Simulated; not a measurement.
# Si2Cl2O4H4, a composed functional: a self-consistent calculation at fixed positions

Program: an electronic-structure code (development build), plane waves with its own PAW datasets. The cell is a known structure type with other elements put in, at an estimated volume. It was generated, and needn't be a real material.

## Input

Lengths are in Å, energies in eV and positions fractional. Keys for the starting density, mixing and convergence are left out.

```yaml
crystal:
  lattice:
    - [5.817802, 0.0, 0.0]
    - [0.0, 3.549531, 0.0]
    - [-2.337244, 0.0, 5.904118]
  atoms:
    - { symbol: Si, position: [0.30409, 0.25, 0.12763] }
    - { symbol: Si, position: [0.69591, 0.75, 0.87237] }
    - { symbol: Cl, position: [0.2457, 0.75, 0.4375] }
    - { symbol: Cl, position: [0.7543, 0.25, 0.5625] }
    - { symbol: O, position: [0.0993, 0.75, 0.9175] }
    - { symbol: O, position: [0.9007, 0.25, 0.0825] }
    - { symbol: H, position: [0.1155, 0.75, 0.7776] }
    - { symbol: H, position: [0.8845, 0.25, 0.2224] }
    - { symbol: O, position: [0.5663, 0.75, 0.1619] }
    - { symbol: O, position: [0.4337, 0.25, 0.8381] }
    - { symbol: H, position: [0.6971, 0.75, 0.3004] }
    - { symbol: H, position: [0.3029, 0.25, 0.6996] }
kpoints:
  mp_grid: { grid: [4, 5, 3], shift: [0.0, 0.5, 0.0] }
magnetization:
  spin_polarized: false
scf:
  occupations: { method: fermi_dirac, width: 0.0396 }
  lower_state_search: "off"
hamiltonian:
  pseudopotentials: { kind: paw }
  xc: { exchange: { slater: 0.37, b88: 0.63 }, correlation: lda }
total_charge: 1
basis:
  ecutwfc: 420
```

## Result

- Free energy: -5775.4780 eV per cell, -481.2898 eV per atom (its zero depends on the PAW datasets)
- Energy extrapolated to zero smearing: -5775.4645 eV per cell
- Valence electrons: 49
- k-points at the start of the run: 21
- Spin: not polarised

Electrons near each atom are the smooth valence density's integral over a sphere (radii in Å: Si 1.40, Cl 1.28, O 0.95, H 0.66). The spheres may overlap, only waves up to 11 Å⁻¹ are summed, and the values aren't ionic charges.

| Atom | Electrons |
|---|---|
| Si 1 | 2.60 |
| Si 2 | 2.60 |
| Cl 3 | 6.12 |
| Cl 4 | 6.12 |
| O 5 | 5.79 |
| O 6 | 5.79 |
| H 7 | 1.15 |
| H 8 | 1.15 |
| O 9 | 5.78 |
| O 10 | 5.78 |
| H 11 | 1.16 |
| H 12 | 1.16 |

Long-wave Fourier components of the smooth valence density, as its integral over the cell times exp(-iG·r), in electrons:

| h k l | d, Å | Re | Im |
|---|---|---|---|
| 0 0 1 | 5.904 | 8.10 | 0.00 |
| 1 0 0 | 5.409 | -1.78 | 0.00 |
| 1 0 -1 | 5.012 | -0.40 | 0.00 |
| 1 0 1 | 3.412 | 4.71 | 0.00 |
| 1 0 -2 | 3.119 | -3.91 | 0.00 |
| 0 1 1 | 3.042 | 4.67 | 0.00 |
| 0 1 -1 | 3.042 | -4.67 | 0.00 |
| 1 1 0 | 2.968 | 6.72 | 0.00 |
| 1 -1 0 | 2.968 | -6.72 | 0.00 |
| 0 0 2 | 2.952 | 3.61 | 0.00 |
| 1 1 -1 | 2.897 | 6.76 | 0.00 |
| 1 -1 -1 | 2.897 | -6.76 | 0.00 |
| 2 0 -1 | 2.895 | 11.5 | 0.00 |
| 2 0 0 | 2.705 | 0.90 | 0.00 |

This state isn't known to be the ground state.
